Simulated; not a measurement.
# TmC3H9F, a composed functional: a self-consistent calculation at fixed positions

Program: an electronic-structure code (development build), plane waves with its own PAW datasets. The system is an isolated atom, molecule or cluster in a periodic box.

## Input

Lengths are in Å, energies in eV and positions fractional. Keys for the starting density, mixing and convergence are left out.

```yaml
crystal:
  lattice:
    - [14.086329, 0.0, 0.0]
    - [0.0, 11.845468, 0.0]
    - [0.0, 0.0, 14.788515]
  atoms:
    - { symbol: Tm, position: [0.466491555, 0.513381684, 0.496940804] }
    - { symbol: C, position: [0.372026426, 0.569628903, 0.351731035] }
    - { symbol: H, position: [0.33991555, 0.488194934, 0.320094697] }
    - { symbol: H, position: [0.314947795, 0.625472122, 0.370825458] }
    - { symbol: H, position: [0.416157361, 0.612318686, 0.299993478] }
    - { symbol: C, position: [0.625788075, 0.496967194, 0.394126171] }
    - { symbol: H, position: [0.629170219, 0.395893119, 0.365687488] }
    - { symbol: H, position: [0.617638056, 0.547531401, 0.340312948] }
    - { symbol: H, position: [0.685052205, 0.526835367, 0.42806215] }
    - { symbol: C, position: [0.565372746, 0.462035105, 0.644204972] }
    - { symbol: H, position: [0.564247457, 0.374527878, 0.657305414] }
    - { symbol: H, position: [0.6370605, 0.487495765, 0.637711867] }
    - { symbol: H, position: [0.538458487, 0.51734611, 0.700006522] }
    - { symbol: F, position: [0.334833651, 0.544710762, 0.587203569] }
kpoints:
  mp_grid: { grid: [1, 1, 1], shift: [0.0, 0.0, 0.0] }
magnetization:
  spin_polarized: false
scf:
  occupations: { method: fermi_dirac, width: 0.0733 }
  lower_state_search: standard
hamiltonian:
  pseudopotentials: { kind: paw }
  xc: { exchange: r2scan, correlation: pbe }
basis:
  ecutwfc: 500
```

## Result

- Free energy: -14627.3649 eV per cell, -1044.8118 eV per atom (its zero depends on the PAW datasets)
- Energy extrapolated to zero smearing: -14627.2890 eV per cell
- Valence electrons: 51
- k-points at the start of the run: 1
- Spin: not polarised

Electrons near each atom are the smooth valence density's integral over a sphere (radii in Å: Tm 1.40, C 1.06, H 0.66, F 0.96). The spheres may overlap, only waves up to 11 Å⁻¹ are summed, and the values aren't ionic charges.

| Atom | Electrons |
|---|---|
| Tm 1 | 20.64 |
| C 2 | 4.22 |
| H 3 | 0.79 |
| H 4 | 0.89 |
| H 5 | 0.85 |
| C 6 | 4.29 |
| H 7 | 0.69 |
| H 8 | 1.00 |
| H 9 | 0.94 |
| C 10 | 4.34 |
| H 11 | 0.91 |
| H 12 | 0.92 |
| H 13 | 0.83 |
| F 14 | 6.67 |

Long-wave Fourier components of the smooth valence density, as its integral over the cell times exp(-iG·r), in electrons:

| h k l | d, Å | Re | Im |
|---|---|---|---|
| 0 0 1 | 14.789 | -41.1 | -1.15 |
| 1 0 0 | 14.086 | -40.3 | -7.90 |
| 0 1 0 | 11.845 | -47.8 | 4.95 |
| 1 0 1 | 10.200 | 33.2 | 7.33 |
| 1 0 -1 | 10.200 | 33.2 | 6.79 |
| 0 1 1 | 9.245 | 41.3 | -3.34 |
| 0 1 -1 | 9.245 | 36.5 | -4.66 |
| 1 1 0 | 9.066 | 43.0 | 4.13 |
| 1 -1 0 | 9.066 | 33.0 | 10.3 |
| 1 1 1 | 7.729 | -37.6 | -4.31 |
| 1 1 -1 | 7.729 | -32.7 | -3.61 |
| 1 -1 1 | 7.729 | -26.4 | -8.84 |
| 1 -1 -1 | 7.729 | -29.7 | -9.46 |
| 0 0 2 | 7.394 | 20.3 | 0.48 |

This state isn't known to be the ground state.
